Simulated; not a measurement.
# Cl4Os4BiC, a composed functional: a self-consistent calculation at fixed positions

Program: an electronic-structure code (development build), plane waves with its own PAW datasets. The cell is a stack of two films. It was generated, and needn't be a real material.

## Input

Lengths are in Å, energies in eV and positions fractional. Keys for the starting density, mixing and convergence are left out.

```yaml
crystal:
  lattice:
    - [3.902457, -4.8e-05, -0.058272]
    - [1.951187, 3.365082, -0.047684]
    - [-0.247561, -0.090992, 16.401451]
  atoms:
    - { symbol: Cl, position: [0.0773, 0.872934, 0.146143] }
    - { symbol: Cl, position: [0.753276, 0.508045, 0.335418] }
    - { symbol: Cl, position: [0.394478, 0.17437, 0.530621] }
    - { symbol: Cl, position: [0.038541, 0.912602, 0.702951] }
    - { symbol: Os, position: [0.784099, 0.520275, 0.042809] }
    - { symbol: Os, position: [0.445349, 0.172828, 0.239986] }
    - { symbol: Os, position: [0.024586, 0.92149, 0.430058] }
    - { symbol: Os, position: [0.703599, 0.538943, 0.607604] }
    - { symbol: Bi, position: [0.607239, 0.82291, 0.916459] }
    - { symbol: C, position: [0.935529, 0.150801, 0.821707] }
kpoints:
  mp_grid: { grid: [5, 5, 2], shift: [0.5, 0.0, 0.0] }
magnetization:
  spin_polarized: false
scf:
  occupations: { method: gaussian, width: 0.0407 }
  lower_state_search: "off"
hamiltonian:
  pseudopotentials: { kind: paw }
  xc: { exchange: { rpbe: 0.71, rpw86: 0.29 }, correlation: lyp }
basis:
  ecutwfc: 420
```

## Result

- Free energy: -62609.3070 eV per cell, -6260.9307 eV per atom (its zero depends on the PAW datasets)
- Energy extrapolated to zero smearing: -62609.2972 eV per cell
- Valence electrons: 111
- k-points at the start of the run: 26
- Spin: not polarised

Electrons near each atom are the smooth valence density's integral over a sphere (radii in Å: Cl 1.28, Os 1.40, Bi 1.40, C 1.06). The spheres may overlap, only waves up to 11 Å⁻¹ are summed, and the values aren't ionic charges.

| Atom | Electrons |
|---|---|
| Cl 1 | 6.20 |
| Cl 2 | 6.24 |
| Cl 3 | 6.29 |
| Cl 4 | 6.17 |
| Os 5 | 14.68 |
| Os 6 | 14.39 |
| Os 7 | 14.42 |
| Os 8 | 14.46 |
| Bi 9 | 12.96 |
| C 10 | 3.23 |

Long-wave Fourier components of the smooth valence density, as its integral over the cell times exp(-iG·r), in electrons:

| h k l | d, Å | Re | Im |
|---|---|---|---|
| 0 0 1 | 16.395 | -3.97 | -9.24 |
| 0 0 2 | 8.198 | 11.0 | -4.19 |
| 0 0 3 | 5.465 | 6.02 | 10.9 |
| 0 0 4 | 4.099 | -3.05 | 4.61 |
| 1 0 0 | 3.376 | -0.61 | 19.9 |
| 1 1 0 | 3.375 | -3.02 | -14.4 |
| 0 1 0 | 3.365 | 3.16 | 7.03 |
| 1 1 -1 | 3.326 | -24.9 | -9.50 |
| 1 0 -1 | 3.320 | 1.57 | 6.08 |
| 0 1 -1 | 3.303 | 4.15 | 8.77 |
| 1 0 1 | 3.293 | -13.9 | 9.43 |
| 0 1 1 | 3.289 | -13.6 | 0.81 |
| 1 1 1 | 3.285 | -2.59 | -4.21 |
| 0 0 5 | 3.279 | 7.29 | -16.0 |

This state isn't known to be the ground state.
